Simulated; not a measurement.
# Pb2Cl8, a composed functional: a self-consistent calculation at fixed positions

Program: an electronic-structure code (development build), plane waves with its own PAW datasets. The cell is a slab in vacuum. It was generated, and needn't be a real material.

## Input

Lengths are in Å, energies in eV and positions fractional. Keys for the starting density, mixing and convergence are left out.

```yaml
crystal:
  lattice:
    - [5.510124, 0.0, 0.0]
    - [2.855883, 9.497611, 0.0]
    - [0.0, 0.0, 21.860825]
  atoms:
    - { symbol: Pb, position: [0.504827, 0.85097, 0.53811939] }
    - { symbol: Pb, position: [0.814546, 0.263013, 0.39177713] }
    - { symbol: Cl, position: [0.294929, 0.787042, 0.61117661] }
    - { symbol: Cl, position: [0.2562, 0.838144, 0.448834] }
    - { symbol: Cl, position: [0.489411, 0.384584, 0.57878988] }
    - { symbol: Cl, position: [0.116317, 0.230122, 0.48183853] }
    - { symbol: Cl, position: [0.693494, 0.022358, 0.54753276] }
    - { symbol: Cl, position: [0.911089, 0.606707, 0.51211477] }
    - { symbol: Cl, position: [0.661356, 0.061937, 0.38882339] }
    - { symbol: Cl, position: [0.403564, 0.441239, 0.41592123] }
kpoints:
  mp_grid: { grid: [4, 2, 1], shift: [0.0, 0.5, 0.0] }
magnetization:
  spin_polarized: false
scf:
  occupations: { method: fermi_dirac, width: 0.0222 }
  lower_state_search: "off"
hamiltonian:
  pseudopotentials: { kind: paw }
  xc: { exchange: { rpw86: 0.17, b88: 0.83 }, correlation: lda }
efield:
  axis: 3
  dipole_correction: true
basis:
  ecutwfc: 420
```

## Result

- Free energy: -32939.1754 eV per cell, -3293.9175 eV per atom (its zero depends on the PAW datasets)
- Energy extrapolated to zero smearing: -32939.1561 eV per cell
- Valence electrons: 84
- k-points at the start of the run: 4
- Spin: not polarised

Electrons near each atom are the smooth valence density's integral over a sphere (radii in Å: Pb 1.40, Cl 1.28). The spheres may overlap, only waves up to 11 Å⁻¹ are summed, and the values aren't ionic charges.

| Atom | Electrons |
|---|---|
| Pb 1 | 12.23 |
| Pb 2 | 11.97 |
| Cl 3 | 6.32 |
| Cl 4 | 6.17 |
| Cl 5 | 5.92 |
| Cl 6 | 6.12 |
| Cl 7 | 6.25 |
| Cl 8 | 6.03 |
| Cl 9 | 6.22 |
| Cl 10 | 6.13 |

Long-wave Fourier components of the smooth valence density, as the integral over the cell of the density times exp(-iG·r), in electrons:

| h k l | d, Å | Re | Im |
|---|---|---|---|
| 0 0 1 | 21.861 | -73.6 | -5.97 |
| 0 0 2 | 10.930 | 47.5 | 7.82 |
| 0 1 0 | 9.498 | 8.54 | -3.08 |
| 0 1 1 | 8.711 | -21.6 | 1.31 |
| 0 1 -1 | 8.711 | 6.29 | 0.35 |
| 0 0 3 | 7.287 | -17.3 | -3.99 |
| 0 1 2 | 7.169 | 26.7 | 3.06 |
| 0 1 -2 | 7.169 | -15.7 | 6.23 |
| 0 1 3 | 5.781 | -22.4 | -6.94 |
| 0 1 -3 | 5.781 | 15.8 | -13.7 |
| 0 0 4 | 5.465 | -5.47 | -3.71 |
| 1 1 0 | 5.307 | 8.64 | -3.75 |
| 1 0 0 | 5.277 | -14.6 | 4.99 |
| 1 1 1 | 5.157 | -3.18 | -1.20 |

This state isn't known to be the ground state.
